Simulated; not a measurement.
# Sr2Mn, r2SCAN: a self-consistent calculation at fixed positions

Program: an electronic-structure code (development build), plane waves with its own PAW datasets. The cell is a known structure type with other elements put in, then strained and with its atoms displaced. It was generated, and needn't be a real material.

## Input

Lengths are in Å, energies in eV and positions fractional. Keys for the starting density, mixing and convergence are left out.

```yaml
crystal:
  lattice:
    - [-0.000587, 3.865154, -0.000456]
    - [3.864309, -0.000587, 0.000432]
    - [1.93108, 1.933109, -6.995868]
  atoms:
    - { symbol: Sr, position: [0.405438, 0.344877, 0.255983] }
    - { symbol: Sr, position: [0.639527, 0.610404, 0.780617] }
    - { symbol: Mn, position: [0.011874, 0.018613, 0.009027] }
kpoints:
  mp_grid: { grid: [5, 5, 3], shift: [0.0, 0.0, 0.5] }
magnetization:
  spin_polarized: false
scf:
  occupations: { method: fermi_dirac }
  lower_state_search: "off"
hamiltonian:
  pseudopotentials: { kind: paw }
  xc: r2scan
basis:
  ecutwfc: 500
```

## Result

- Free energy: -11010.3268 eV per cell, -3670.1089 eV per atom (its zero depends on the PAW datasets)
- Energy extrapolated to zero smearing: -11010.1768 eV per cell
- Valence electrons: 35
- k-points at the start of the run: 38
- Spin: not polarised

Electrons near each atom are the smooth valence density's integral over a sphere (radii in Å: Sr 1.40, Mn 1.40). The spheres may overlap, only waves up to 11 Å⁻¹ are summed, and the values aren't ionic charges.

| Atom | Electrons |
|---|---|
| Sr 1 | 8.07 |
| Sr 2 | 8.09 |
| Mn 3 | 14.13 |

Long-wave Fourier components of the smooth valence density, as its integral over the cell times exp(-iG·r), in electrons:

| h k l | d, Å | Re | Im |
|---|---|---|---|
| 0 0 1 | 6.996 | 15.4 | -0.95 |
| 1 0 1 | 3.726 | 3.52 | 0.58 |
| 1 0 0 | 3.725 | 3.23 | 0.33 |
| 0 1 0 | 3.725 | 3.96 | -2.45 |
| 0 1 1 | 3.725 | 2.45 | -2.26 |
| 0 0 2 | 3.498 | 0.83 | 1.14 |
| 1 0 2 | 2.976 | 15.5 | -4.00 |
| 0 1 -1 | 2.976 | 16.3 | 0.94 |
| 1 0 -1 | 2.976 | 15.9 | -0.31 |
| 0 1 2 | 2.975 | 15.0 | -2.83 |
| 1 -1 0 | 2.733 | 17.6 | -1.85 |
| 1 1 1 | 2.732 | 17.6 | -3.34 |
| 1 -1 1 | 2.546 | 8.96 | -0.02 |
| 1 -1 -1 | 2.546 | 10.3 | 0.72 |

This state isn't known to be the ground state.
